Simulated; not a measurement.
# C2H5, PBE: a self-consistent calculation at fixed positions

Program: an electronic-structure code (development build), plane waves with its own PAW datasets. The system is an isolated atom, molecule or cluster in a periodic box.

## Input

Lengths are in Å, energies in eV and positions fractional. Keys for the starting density, mixing and convergence are left out.

```yaml
crystal:
  lattice:
    - [11.311268, 0.0, 0.0]
    - [0.0, 10.010755, 0.0]
    - [0.0, 0.0, 10.873249]
  atoms:
    - { symbol: C, position: [0.443901483, 0.52348755, 0.506340097] }
    - { symbol: C, position: [0.550696922, 0.525143843, 0.42902898], spin: 1.0 }
    - { symbol: H, position: [0.460093504, 0.577599829, 0.59563583] }
    - { symbol: H, position: [0.372722959, 0.557271866, 0.457755157] }
    - { symbol: H, position: [0.424267793, 0.422400171, 0.526058338] }
    - { symbol: H, position: [0.627277041, 0.573151999, 0.482046841] }
    - { symbol: H, position: [0.584850068, 0.424787197, 0.40436417] }
kpoints:
  mp_grid: { grid: [1, 1, 1], shift: [0.0, 0.0, 0.0] }
magnetization:
  spin_polarized: true
scf:
  occupations: { method: gaussian, width: 0.0172 }
hamiltonian:
  pseudopotentials: { kind: paw }
  xc: pbe
basis:
  ecutwfc: 420
```

## Result

- Free energy: -580.0228 eV per cell, -82.8604 eV per atom (its zero depends on the PAW datasets)
- Energy extrapolated to zero smearing: -580.0228 eV per cell
- Valence electrons: 13
- k-points at the start of the run: 1
- Spin: collinear
- Total spin moment of the cell: about 1.0 μB

Electrons near each atom are the smooth valence density's integral over a sphere (radii in Å: C 1.06, H 0.66). The spheres may overlap, only waves up to 11 Å⁻¹ are summed, and the values aren't ionic charges. The spin moments are the program's own, from other spheres that don't overlap.

| Atom | Electrons | Spin moment, μB |
|---|---|---|
| C 1 | 4.78 | 0.00 |
| C 2 | 4.22 | 0.18 |
| H 3 | 0.83 | 0.01 |
| H 4 | 0.96 | 0.02 |
| H 5 | 0.92 | 0.01 |
| H 6 | 0.82 | 0.00 |
| H 7 | 0.85 | 0.00 |

Long-wave Fourier components of the smooth valence density, as its integral over the cell times exp(-iG·r), in electrons:

| h k l | d, Å | Re | Im |
|---|---|---|---|
| 1 0 0 | 11.311 | -11.3 | -0.29 |
| 0 0 1 | 10.873 | -11.7 | -1.76 |
| 0 1 0 | 10.011 | -11.8 | 1.52 |
| 1 0 1 | 7.839 | 11.1 | 1.91 |
| 1 0 -1 | 7.839 | 9.17 | -1.05 |
| 1 1 0 | 7.497 | 10.3 | -0.99 |
| 1 -1 0 | 7.497 | 10.2 | 1.56 |
| 0 1 1 | 7.365 | 10.7 | 0.25 |
| 0 1 -1 | 7.365 | 10.7 | -3.03 |
| 1 1 1 | 6.172 | -10.1 | -0.65 |
| 1 1 -1 | 6.172 | -8.46 | 2.13 |
| 1 -1 1 | 6.172 | -10.1 | -2.95 |
| 1 -1 -1 | 6.172 | -8.35 | -0.19 |
| 2 0 0 | 5.656 | 7.06 | 0.54 |

This state isn't known to be the ground state.
